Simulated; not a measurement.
# Pa4, r2SCAN: a self-consistent calculation at fixed positions

Program: an electronic-structure code (development build), plane waves with its own PAW datasets. The cell is a known structure type with other elements put in, at an estimated volume. It was generated, and needn't be a real material.

## Input

Lengths are in Å, energies in eV and positions fractional. Keys for the starting density, mixing and convergence are left out.

```yaml
crystal:
  lattice:
    - [1.648964, 2.856088, 0.0]
    - [-1.648964, 2.856088, 0.0]
    - [0.0, 0.0, 10.679821]
  atoms:
    - { symbol: Pa, position: [0.0, 0.0, 0.0] }
    - { symbol: Pa, position: [0.0, 0.0, 0.5] }
    - { symbol: Pa, position: [0.33333, 0.33334, 0.75] }
    - { symbol: Pa, position: [0.66666, 0.66667, 0.25] }
kpoints:
  mp_grid: { grid: [6, 6, 2], shift: [0.0, 0.0, 0.5] }
magnetization:
  spin_polarized: false
scf:
  occupations: { method: gaussian, width: 0.2525 }
  lower_state_search: "off"
hamiltonian:
  pseudopotentials: { kind: paw }
  xc: r2scan
basis:
  ecutwfc: 500
```

## Result

- Free energy: -54630.0732 eV per cell, -13657.5183 eV per atom (its zero depends on the PAW datasets)
- Energy extrapolated to zero smearing: -54629.9630 eV per cell
- Valence electrons: 52
- k-points at the start of the run: 7
- Spin: not polarised

Electrons near each atom are the smooth valence density's integral over a sphere (radii in Å: Pa 1.40). The spheres may overlap, only waves up to 11 Å⁻¹ are summed, and the values aren't ionic charges.

| Atom | Electrons |
|---|---|
| Pa 1 | 9.96 |
| Pa 2 | 9.96 |
| Pa 3 | 9.96 |
| Pa 4 | 9.96 |

Long-wave Fourier components of the smooth valence density, as its integral over the cell times exp(-iG·r), in electrons:

| h k l | d, Å | Re | Im |
|---|---|---|---|
| 0 1 0 | 2.856 | 4.24 | 0.00 |
| 1 0 0 | 2.856 | 4.24 | 0.00 |
| 1 1 0 | 2.856 | 4.24 | 0.00 |
| 0 1 1 | 2.759 | 6.79 | 0.00 |
| 0 1 -1 | 2.759 | -6.79 | 0.00 |
| 1 0 1 | 2.759 | 6.79 | 0.00 |
| 1 0 -1 | 2.759 | -6.79 | 0.00 |
| 1 1 1 | 2.759 | -6.79 | 0.00 |
| 1 1 -1 | 2.759 | 6.79 | 0.00 |
| 0 0 4 | 2.670 | 14.5 | 0.00 |
| 0 1 2 | 2.518 | 9.45 | 0.00 |
| 0 1 -2 | 2.518 | 9.45 | 0.00 |
| 1 0 2 | 2.518 | 9.45 | 0.00 |
| 1 0 -2 | 2.518 | 9.45 | 0.00 |

This state isn't known to be the ground state.
